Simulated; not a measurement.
# Cd4O4H4F4, PBE: a self-consistent calculation at fixed positions

Program: an electronic-structure code (development build), plane waves with its own PAW datasets. The cell is a known structure type with other elements put in, then strained and with its atoms displaced. It was generated, and needn't be a real material.

## Input

Lengths are in Å, energies in eV and positions fractional. Keys for the starting density, mixing and convergence are left out.

```yaml
crystal:
  lattice:
    - [10.780901, 0.184872, -0.148698]
    - [0.056259, 3.217175, 0.074822]
    - [-0.06857, 0.11338, 4.998574]
  atoms:
    - { symbol: Cd, position: [0.139084, 0.740436, 0.531387] }
    - { symbol: Cd, position: [0.358562, 0.248862, 0.032965] }
    - { symbol: Cd, position: [0.641037, 0.753255, 0.968966] }
    - { symbol: Cd, position: [0.860926, 0.250023, 0.465849] }
    - { symbol: O, position: [0.448139, 0.754473, 0.784461] }
    - { symbol: O, position: [0.048187, 0.254728, 0.282697] }
    - { symbol: O, position: [0.947835, 0.748871, 0.720833] }
    - { symbol: O, position: [0.551426, 0.253404, 0.223451] }
    - { symbol: H, position: [0.941734, 0.748597, 0.902892] }
    - { symbol: H, position: [0.560938, 0.247142, 0.402213] }
    - { symbol: H, position: [0.443397, 0.744002, 0.599551] }
    - { symbol: H, position: [0.059247, 0.258917, 0.095612] }
    - { symbol: F, position: [0.205034, 0.24318, 0.770606] }
    - { symbol: F, position: [0.296068, 0.739007, 0.274942] }
    - { symbol: F, position: [0.703791, 0.237402, 0.72107] }
    - { symbol: F, position: [0.791801, 0.746579, 0.220776] }
kpoints:
  mp_grid: { grid: [2, 6, 4], shift: [0.0, 0.0, 0.5] }
magnetization:
  spin_polarized: false
scf:
  occupations: { method: fermi_dirac }
  lower_state_search: "off"
hamiltonian:
  pseudopotentials: { kind: paw }
  xc: pbe
total_charge: 1
basis:
  ecutwfc: 420
```

## Result

- Free energy: -38591.8101 eV per cell, -2411.9881 eV per atom (its zero depends on the PAW datasets)
- Energy extrapolated to zero smearing: -38591.6975 eV per cell
- Valence electrons: 135
- k-points at the start of the run: 24
- Spin: not polarised

Electrons near each atom are the smooth valence density's integral over a sphere (radii in Å: Cd 1.40, O 0.95, H 0.66, F 0.96). The spheres may overlap, only waves up to 11 Å⁻¹ are summed, and the values aren't ionic charges.

| Atom | Electrons |
|---|---|
| Cd 1 | 18.86 |
| Cd 2 | 18.84 |
| Cd 3 | 18.87 |
| Cd 4 | 18.84 |
| O 5 | 5.82 |
| O 6 | 5.82 |
| O 7 | 5.85 |
| O 8 | 5.85 |
| H 9 | 1.19 |
| H 10 | 1.25 |
| H 11 | 1.16 |
| H 12 | 1.10 |
| F 13 | 6.75 |
| F 14 | 6.73 |
| F 15 | 6.72 |
| F 16 | 6.75 |

Long-wave Fourier components of the smooth valence density, as its integral over the cell times exp(-iG·r), in electrons:

| h k l | d, Å | Re | Im |
|---|---|---|---|
| 1 0 0 | 10.773 | 0.20 | 0.15 |
| 2 0 0 | 5.386 | -15.0 | -0.04 |
| 0 0 1 | 4.993 | -0.16 | -0.47 |
| 1 0 -1 | 4.581 | -41.9 | 0.02 |
| 1 0 1 | 4.481 | -41.2 | 0.26 |
| 2 0 -1 | 3.715 | -12.5 | 0.39 |
| 2 0 1 | 3.611 | 11.0 | 0.45 |
| 3 0 0 | 3.591 | 1.23 | 0.08 |
| 0 1 0 | 3.213 | -0.46 | -0.02 |
| 1 1 0 | 3.110 | -1.19 | 1.04 |
| 1 -1 0 | 3.050 | -0.71 | 1.33 |
| 3 0 -1 | 2.956 | 41.9 | 0.24 |
| 3 0 1 | 2.876 | 41.1 | -0.59 |
| 2 1 0 | 2.804 | 27.5 | -0.01 |

This state isn't known to be the ground state.
